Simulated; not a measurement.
# Sn2O4, PBE with spin-orbit coupling: a self-consistent calculation at fixed positions

Program: an electronic-structure code (development build), plane waves with its own PAW datasets. The cell matches entry 1526637 of the Crystallography Open Database, at 1.013 times its volume per atom.

## Input

Lengths are in Å, energies in eV and positions fractional. Keys for the starting density, mixing and convergence are left out.

```yaml
crystal:
  lattice:
    - [4.7568425, 0.0, 0.0]
    - [0.0, 4.7568425, 0.0]
    - [0.0, 0.0, 3.21474777]
  atoms:
    - { symbol: Sn, position: [0.0, 0.0, 0.0] }
    - { symbol: Sn, position: [0.5, 0.5, 0.5] }
    - { symbol: O, position: [0.307, 0.307, 0.0] }
    - { symbol: O, position: [0.193, 0.807, 0.5] }
    - { symbol: O, position: [0.693, 0.693, 0.0] }
    - { symbol: O, position: [0.807, 0.193, 0.5] }
kpoints:
  mp_grid: { grid: [4, 4, 6], shift: [0.5, 0.5, 0.0] }
magnetization:
  noncollinear: true
  spin_orbit: true
scf:
  occupations: { method: fermi_dirac }
hamiltonian:
  pseudopotentials: { kind: paw_fr }
  xc: pbe
basis:
  ecutwfc: 420
```

## Result

- Free energy: -14322.1728 eV per cell, -2387.0288 eV per atom (its zero depends on the PAW datasets)
- Energy extrapolated to zero smearing: -14322.1728 eV per cell
- Valence electrons: 52
- k-points at the start of the run: 12
- Spin: spinor wavefunctions, with every site's spin moment under 0.01 μB

Electrons near each atom are the smooth valence density's integral over a sphere (radii in Å: Sn 1.40, O 0.95). The spheres may overlap, only waves up to 11 Å⁻¹ are summed, and the values aren't ionic charges.

| Atom | Electrons |
|---|---|
| Sn 1 | 12.69 |
| Sn 2 | 12.69 |
| O 3 | 5.77 |
| O 4 | 5.77 |
| O 5 | 5.77 |
| O 6 | 5.77 |

Long-wave Fourier components of the smooth valence density, as its integral over the cell times exp(-iG·r), in electrons:

| h k l | d, Å | Re | Im |
|---|---|---|---|
| 1 1 0 | 3.364 | 19.8 | 0.00 |
| 1 -1 0 | 3.364 | 19.8 | 0.00 |
| 0 1 1 | 2.663 | 8.70 | 0.00 |
| 0 1 -1 | 2.663 | 8.70 | 0.00 |
| 1 0 1 | 2.663 | 8.70 | 0.00 |
| 1 0 -1 | 2.663 | 8.70 | 0.00 |
| 0 2 0 | 2.378 | 1.90 | 0.00 |
| 2 0 0 | 2.378 | 1.90 | 0.00 |
| 1 1 1 | 2.324 | -12.9 | 0.00 |
| 1 1 -1 | 2.324 | -12.9 | 0.00 |
| 1 -1 1 | 2.324 | 12.9 | 0.00 |
| 1 -1 -1 | 2.324 | 12.9 | 0.00 |
| 1 2 0 | 2.127 | 8.14 | 0.00 |
| 1 -2 0 | 2.127 | -8.14 | 0.00 |

This state isn't known to be the ground state.
